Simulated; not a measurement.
# Rb7, a composed functional: a self-consistent calculation at fixed positions

Program: an electronic-structure code (development build), plane waves with its own PAW datasets. The system is an isolated atom, molecule or cluster in a periodic box.

## Input

Lengths are in Å, energies in eV and positions fractional. Keys for the starting density, mixing and convergence are left out.

```yaml
crystal:
  lattice:
    - [13.541777, 0.0, 0.0]
    - [0.0, 14.122912, 0.0]
    - [0.0, 0.0, 17.180121]
  atoms:
    - { symbol: Rb, position: [0.356051201, 0.556997333, 0.7263501], spin: 0.1429 }
    - { symbol: Rb, position: [0.607018414, 0.35523411, 0.712083105], spin: 0.1429 }
    - { symbol: Rb, position: [0.340107961, 0.332914542, 0.319553282], spin: 0.1429 }
    - { symbol: Rb, position: [0.390382426, 0.643332803, 0.28500455], spin: 0.1429 }
    - { symbol: Rb, position: [0.659892039, 0.667085458, 0.676886389], spin: 0.1429 }
    - { symbol: Rb, position: [0.63991177, 0.437574646, 0.2736499], spin: 0.1429 }
    - { symbol: Rb, position: [0.499083065, 0.500245153, 0.498128546], spin: 0.1429 }
kpoints:
  mp_grid: { grid: [1, 1, 1], shift: [0.0, 0.0, 0.0] }
magnetization:
  spin_polarized: true
scf:
  occupations: { method: fermi_dirac }
hamiltonian:
  pseudopotentials: { kind: paw }
  xc: { exchange: r2scan, correlation: pbesol }
basis:
  ecutwfc: 500
```

## Result

- Free energy: -22988.6713 eV per cell, -3284.0959 eV per atom (its zero depends on the PAW datasets)
- Energy extrapolated to zero smearing: -22988.6113 eV per cell
- Valence electrons: 63
- k-points at the start of the run: 1
- Spin: collinear
- Total spin moment of the cell: about 3.0 μB

Electrons near each atom are the smooth valence density's integral over a sphere (radii in Å: Rb 1.40). The spheres may overlap, only waves up to 11 Å⁻¹ are summed, and the values aren't ionic charges. The spin moments are the program's own, from other spheres that don't overlap.

| Atom | Electrons | Spin moment, μB |
|---|---|---|
| Rb 1 | 7.45 | 0.04 |
| Rb 2 | 7.45 | 0.04 |
| Rb 3 | 7.45 | 0.03 |
| Rb 4 | 7.45 | 0.04 |
| Rb 5 | 7.45 | 0.03 |
| Rb 6 | 7.45 | 0.04 |
| Rb 7 | 7.46 | 0.05 |

Long-wave Fourier components of the smooth valence density, as its integral over the cell times exp(-iG·r), in electrons:

| h k l | d, Å | Re | Im |
|---|---|---|---|
| 0 0 1 | 17.180 | -22.9 | -0.23 |
| 0 1 0 | 14.123 | -43.9 | -0.31 |
| 1 0 0 | 13.542 | -42.0 | -0.30 |
| 0 1 1 | 10.910 | 10.4 | 0.11 |
| 0 1 -1 | 10.910 | 22.7 | -0.10 |
| 1 0 1 | 10.635 | 6.79 | 0.11 |
| 1 0 -1 | 10.635 | 26.4 | -0.39 |
| 1 1 0 | 9.774 | 30.7 | 0.67 |
| 1 -1 0 | 9.774 | 29.5 | 0.03 |
| 0 0 2 | 8.590 | -30.3 | -0.28 |
| 1 1 1 | 8.496 | -8.29 | -0.40 |
| 1 1 -1 | 8.496 | -12.3 | 0.35 |
| 1 -1 1 | 8.496 | -15.2 | 0.06 |
| 1 -1 -1 | 8.496 | -15.1 | 0.10 |

This state isn't known to be the ground state.
